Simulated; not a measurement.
# TlH3, r2SCAN: a self-consistent calculation at fixed positions

Program: an electronic-structure code (development build), plane waves with its own PAW datasets. The system is an isolated atom, molecule or cluster in a periodic box.

## Input

Lengths are in Å, energies in eV and positions fractional. Keys for the starting density, mixing and convergence are left out.

```yaml
crystal:
  lattice:
    - [13.793033, 0.0, 0.0]
    - [0.0, 13.793033, 0.0]
    - [0.0, 0.0, 13.793033]
  atoms:
    - { symbol: Tl, position: [0.5, 0.5, 0.5] }
    - { symbol: H, position: [0.619765076, 0.5, 0.5] }
    - { symbol: H, position: [0.440117462, 0.603719598, 0.5] }
    - { symbol: H, position: [0.440117462, 0.396280402, 0.5] }
kpoints:
  mp_grid: { grid: [1, 1, 1], shift: [0.0, 0.0, 0.0] }
magnetization:
  spin_polarized: false
scf:
  occupations: { method: fermi_dirac }
  lower_state_search: "off"
hamiltonian:
  pseudopotentials: { kind: paw }
  xc: r2scan
basis:
  ecutwfc: 500
```

## Result

- Free energy: -11503.6848 eV per cell, -2875.9212 eV per atom (its zero depends on the PAW datasets)
- Energy extrapolated to zero smearing: -11503.6848 eV per cell
- Valence electrons: 16
- k-points at the start of the run: 1
- Spin: not polarised

Electrons near each atom are the smooth valence density's integral over a sphere (radii in Å: Tl 1.40, H 0.66). The spheres may overlap, only waves up to 11 Å⁻¹ are summed, and the values aren't ionic charges.

| Atom | Electrons |
|---|---|
| Tl 1 | 11.65 |
| H 2 | 0.68 |
| H 3 | 0.68 |
| H 4 | 0.68 |

Long-wave Fourier components of the smooth valence density, as its integral over the cell times exp(-iG·r), in electrons:

| h k l | d, Å | Re | Im |
|---|---|---|---|
| 0 0 1 | 13.793 | -15.6 | 0.00 |
| 0 1 0 | 13.793 | -15.0 | 0.00 |
| 1 0 0 | 13.793 | -15.0 | -0.06 |
| 0 1 1 | 9.753 | 14.6 | 0.00 |
| 0 1 -1 | 9.753 | 14.6 | 0.00 |
| 1 0 1 | 9.753 | 14.6 | 0.05 |
| 1 0 -1 | 9.753 | 14.6 | 0.05 |
| 1 1 0 | 9.753 | 14.1 | -0.11 |
| 1 -1 0 | 9.753 | 14.1 | -0.11 |
| 1 1 1 | 7.963 | -13.8 | 0.10 |
| 1 1 -1 | 7.963 | -13.8 | 0.10 |
| 1 -1 1 | 7.963 | -13.8 | 0.10 |
| 1 -1 -1 | 7.963 | -13.8 | 0.10 |
| 0 0 2 | 6.896 | 14.3 | 0.00 |

This state isn't known to be the ground state.
